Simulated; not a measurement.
# AlSe2Cu2CrK2F6, a composed functional: a self-consistent calculation at fixed positions

Program: an electronic-structure code (development build), plane waves with its own PAW datasets. The cell is a stack of two films. It was generated, and needn't be a real material.

## Input

Lengths are in Å, energies in eV and positions fractional. Keys for the starting density, mixing and convergence are left out.

```yaml
crystal:
  lattice:
    - [5.606845, -0.092208, -0.043487]
    - [-0.103487, 6.027984, 0.100799]
    - [-0.055703, 0.115042, 6.800919]
  atoms:
    - { symbol: Al, position: [0.911909, 0.523281, 0.16959] }
    - { symbol: Se, position: [0.402905, 0.745747, 0.086506] }
    - { symbol: Se, position: [0.412596, 0.288385, 0.284106] }
    - { symbol: Cu, position: [0.651295, 0.029495, 0.174394], spin: 1.0 }
    - { symbol: Cu, position: [0.154783, 0.019122, 0.162986], spin: 1.0 }
    - { symbol: Cr, position: [0.83604, 0.611262, 0.869071], spin: -3.0 }
    - { symbol: K, position: [0.825965, 0.12831, 0.581636] }
    - { symbol: K, position: [0.330174, 0.612487, 0.578765] }
    - { symbol: F, position: [0.030769, 0.428294, 0.878341] }
    - { symbol: F, position: [0.038867, 0.827284, 0.86866] }
    - { symbol: F, position: [0.625603, 0.832127, 0.875764] }
    - { symbol: F, position: [0.627147, 0.411201, 0.874225] }
    - { symbol: F, position: [0.329661, 0.11814, 0.527155] }
    - { symbol: F, position: [0.837651, 0.613018, 0.631497] }
kpoints:
  mp_grid: { grid: [3, 3, 3], shift: [0.0, 0.5, 0.0] }
magnetization:
  spin_polarized: true
scf:
  occupations: { method: fermi_dirac }
hamiltonian:
  pseudopotentials: { kind: paw }
  xc: { exchange: { slater: 0.58, rpbe: 0.42 }, correlation: pbe }
basis:
  ecutwfc: 420
```

## Result

- Free energy: -35561.9816 eV per cell, -2540.1415 eV per atom (its zero depends on the PAW datasets)
- Energy extrapolated to zero smearing: -35561.9098 eV per cell
- Valence electrons: 147
- k-points at the start of the run: 14
- Spin: collinear
- Total spin moment of the cell: about -2.5 μB

Electrons near each atom are the smooth valence density's integral over a sphere (radii in Å: Al 1.40, Se 1.40, Cu 1.40, Cr 1.40, K 1.40, F 0.96). The spheres may overlap, only waves up to 11 Å⁻¹ are summed, and the values aren't ionic charges. The spin moments are the program's own, from other spheres that don't overlap.

| Atom | Electrons | Spin moment, μB |
|---|---|---|
| Al 1 | 2.01 | -0.01 |
| Se 2 | 15.25 | 0.02 |
| Se 3 | 15.20 | 0.01 |
| Cu 4 | 18.64 | 0.01 |
| Cu 5 | 18.53 | 0.01 |
| Cr 6 | 18.29 | -1.55 |
| K 7 | 7.84 | 0.00 |
| K 8 | 7.85 | 0.00 |
| F 9 | 6.91 | -0.06 |
| F 10 | 6.79 | -0.03 |
| F 11 | 6.79 | 0.00 |
| F 12 | 6.82 | -0.05 |
| F 13 | 6.65 | 0.00 |
| F 14 | 6.86 | -0.06 |

Long-wave Fourier components of the smooth valence density, as its integral over the cell times exp(-iG·r), in electrons:

| h k l | d, Å | Re | Im |
|---|---|---|---|
| 0 0 1 | 6.798 | 30.7 | -13.2 |
| 0 1 0 | 6.023 | 13.8 | 7.80 |
| 1 0 0 | 5.604 | -12.4 | 2.06 |
| 0 1 1 | 4.584 | -15.7 | -15.1 |
| 0 1 -1 | 4.435 | 26.0 | 58.3 |
| 1 0 -1 | 4.356 | 25.5 | -17.5 |
| 1 0 1 | 4.292 | -22.6 | 31.6 |
| 1 -1 0 | 4.172 | 0.53 | -13.3 |
| 1 1 0 | 4.036 | -8.34 | -1.66 |
| 1 -1 -1 | 3.611 | -11.6 | 2.96 |
| 1 -1 1 | 3.503 | -0.85 | -2.28 |
| 1 1 1 | 3.488 | 7.57 | -21.6 |
| 1 1 -1 | 3.453 | -9.74 | -6.15 |
| 0 0 2 | 3.399 | -11.7 | -16.4 |

This state isn't known to be the ground state.
